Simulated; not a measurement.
# CdCrF6, a composed functional: a self-consistent calculation at fixed positions

Program: an electronic-structure code (development build), plane waves with its own PAW datasets. The cell is strained, with displaced atoms. It was generated, and needn't be a real material.

## Input

Lengths are in Å, energies in eV and positions fractional. Keys for the starting density, mixing and convergence are left out.

```yaml
crystal:
  lattice:
    - [2.50578, 4.300534, -0.017215]
    - [-2.453454, 4.270323, -0.037384]
    - [0.000968, -2.885726, 4.577092]
  atoms:
    - { symbol: Cd, position: [0.479622, 0.501191, 0.518766] }
    - { symbol: Cr, position: [0.970083, 0.046915, 0.001868] }
    - { symbol: F, position: [0.245554, 0.643387, 0.790698] }
    - { symbol: F, position: [0.954477, 0.231474, 0.794415] }
    - { symbol: F, position: [0.695371, 0.911549, 0.804866] }
    - { symbol: F, position: [0.775354, 0.413689, 0.261088] }
    - { symbol: F, position: [0.03641, 0.845706, 0.261366] }
    - { symbol: F, position: [0.362974, 0.050438, 0.204851] }
kpoints:
  mp_grid: { grid: [3, 3, 2], shift: [0, 0, 0] }
magnetization:
  spin_polarized: false
scf:
  occupations: { method: fermi_dirac, width: 0.0133 }
hamiltonian:
  pseudopotentials: { kind: paw }
  xc:
    exchange: pbe
    correlation: pbe
    exx: { coeff: 0.143, omega: 0.137 }
basis:
  ecutwfc: 420
```

## Result

The hybrid ran on the mesh above. Its free energy and density were then corrected to a 5×5×4 mesh, by adding the change that a PBE run showed between the two meshes.

- Free energy: -16481.9225 eV per cell, -2060.2403 eV per atom (its zero depends on the PAW datasets)
- Valence electrons: 76
- k-points at the start of the run: 10
- Spin: not polarised

Electrons near each atom are the smooth valence density's integral over a sphere (radii in Å: Cd 1.40, Cr 1.40, F 0.96). The spheres may overlap, only waves up to 11 Å⁻¹ are summed, and the values aren't ionic charges.

| Atom | Electrons |
|---|---|
| Cd 1 | 18.74 |
| Cr 2 | 16.91 |
| F 3 | 6.80 |
| F 4 | 6.82 |
| F 5 | 6.93 |
| F 6 | 6.75 |
| F 7 | 6.75 |
| F 8 | 6.78 |

Long-wave Fourier components of the smooth valence density, as its integral over the cell times exp(-iG·r), in electrons:

| h k l | d, Å | Re | Im |
|---|---|---|---|
| 0 0 1 | 4.559 | 1.30 | 1.10 |
| 1 0 0 | 4.116 | 2.09 | 1.27 |
| 1 1 -1 | 4.104 | 0.24 | -5.43 |
| 0 1 0 | 4.060 | 0.59 | -0.97 |
| 1 0 -1 | 3.648 | 24.6 | 4.14 |
| 0 1 -1 | 3.643 | 28.8 | 0.77 |
| 1 1 0 | 3.610 | 28.8 | -1.82 |
| 1 1 -2 | 2.689 | 18.4 | 2.19 |
| 1 0 1 | 2.681 | 19.6 | 1.70 |
| 0 1 1 | 2.651 | 21.1 | -5.77 |
| 2 1 -1 | 2.489 | 0.24 | 7.71 |
| 1 -1 0 | 2.479 | 11.7 | 4.94 |
| 1 2 -1 | 2.462 | 6.21 | 2.66 |
| 0 1 -2 | 2.317 | -5.01 | -4.74 |

This state isn't known to be the ground state.
